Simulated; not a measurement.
# O4Na2Fe2, ωPBEh: a self-consistent calculation at fixed positions

Program: an electronic-structure code (development build), plane waves with its own PAW datasets. The cell is a known structure type with other elements put in, at an estimated volume. It was generated, and needn't be a real material.

## Input

Lengths are in Å, energies in eV and positions fractional. Keys for the starting density, mixing and convergence are left out.

```yaml
crystal:
  lattice:
    - [2.83067455, 0.0, 0.0]
    - [0.0, 6.27520724, 0.0]
    - [0.0, 0.0, 4.73759342]
  atoms:
    - { symbol: O, position: [0.25, 0.172, 0.75] }
    - { symbol: O, position: [0.75, 0.828, 0.25] }
    - { symbol: Na, position: [0.25, 0.133, 0.25] }
    - { symbol: Na, position: [0.75, 0.867, 0.75] }
    - { symbol: O, position: [0.25, 0.582, 0.75] }
    - { symbol: O, position: [0.75, 0.418, 0.25] }
    - { symbol: Fe, position: [0.25, 0.6265, 0.25] }
    - { symbol: Fe, position: [0.75, 0.3735, 0.75] }
kpoints:
  mp_grid: { grid: [4, 2, 2], shift: [0, 0, 0] }
magnetization:
  spin_polarized: false
scf:
  occupations: { method: gaussian, width: 0.0202 }
hamiltonian:
  pseudopotentials: { kind: paw }
  xc: wpbeh
basis:
  ecutwfc: 420
```

## Result

The hybrid ran on the mesh above. Its free energy and density were then corrected to a 6×3×4 mesh, by adding the change that a PBE run showed between the two meshes.

- Free energy: -14200.5459 eV per cell, -1775.0682 eV per atom (its zero depends on the PAW datasets)
- Valence electrons: 74
- k-points at the start of the run: 12
- Spin: not polarised

Electrons near each atom are the smooth valence density's integral over a sphere (radii in Å: O 0.95, Na 1.40, Fe 1.40). The spheres may overlap, only waves up to 11 Å⁻¹ are summed, and the values aren't ionic charges.

| Atom | Electrons |
|---|---|
| O 1 | 5.70 |
| O 2 | 5.70 |
| Na 3 | 8.56 |
| Na 4 | 8.56 |
| O 5 | 5.70 |
| O 6 | 5.70 |
| Fe 7 | 16.32 |
| Fe 8 | 16.32 |

Long-wave Fourier components of the smooth valence density, as the integral over the cell of the density times exp(-iG·r), in electrons:

| h k l | d, Å | Re | Im |
|---|---|---|---|
| 0 1 0 | 6.275 | -13.8 | 0.00 |
| 0 1 1 | 3.781 | 11.2 | 0.00 |
| 0 1 -1 | 3.781 | -11.2 | 0.00 |
| 0 2 0 | 3.138 | -2.26 | 0.00 |
| 0 2 1 | 2.616 | -19.5 | 0.00 |
| 0 2 -1 | 2.616 | 19.5 | 0.00 |
| 1 1 0 | 2.580 | 2.19 | 0.00 |
| 1 -1 0 | 2.580 | -2.19 | 0.00 |
| 1 0 1 | 2.430 | -16.7 | 0.00 |
| 1 0 -1 | 2.430 | 16.7 | 0.00 |
| 0 0 2 | 2.369 | -46.6 | 0.00 |
| 1 1 1 | 2.266 | 2.54 | 0.00 |
| 1 1 -1 | 2.266 | -2.54 | 0.00 |
| 1 -1 1 | 2.266 | 2.54 | 0.00 |

This state isn't known to be the ground state. Spin polarisation was switched off, and a magnetic state may lie much lower.
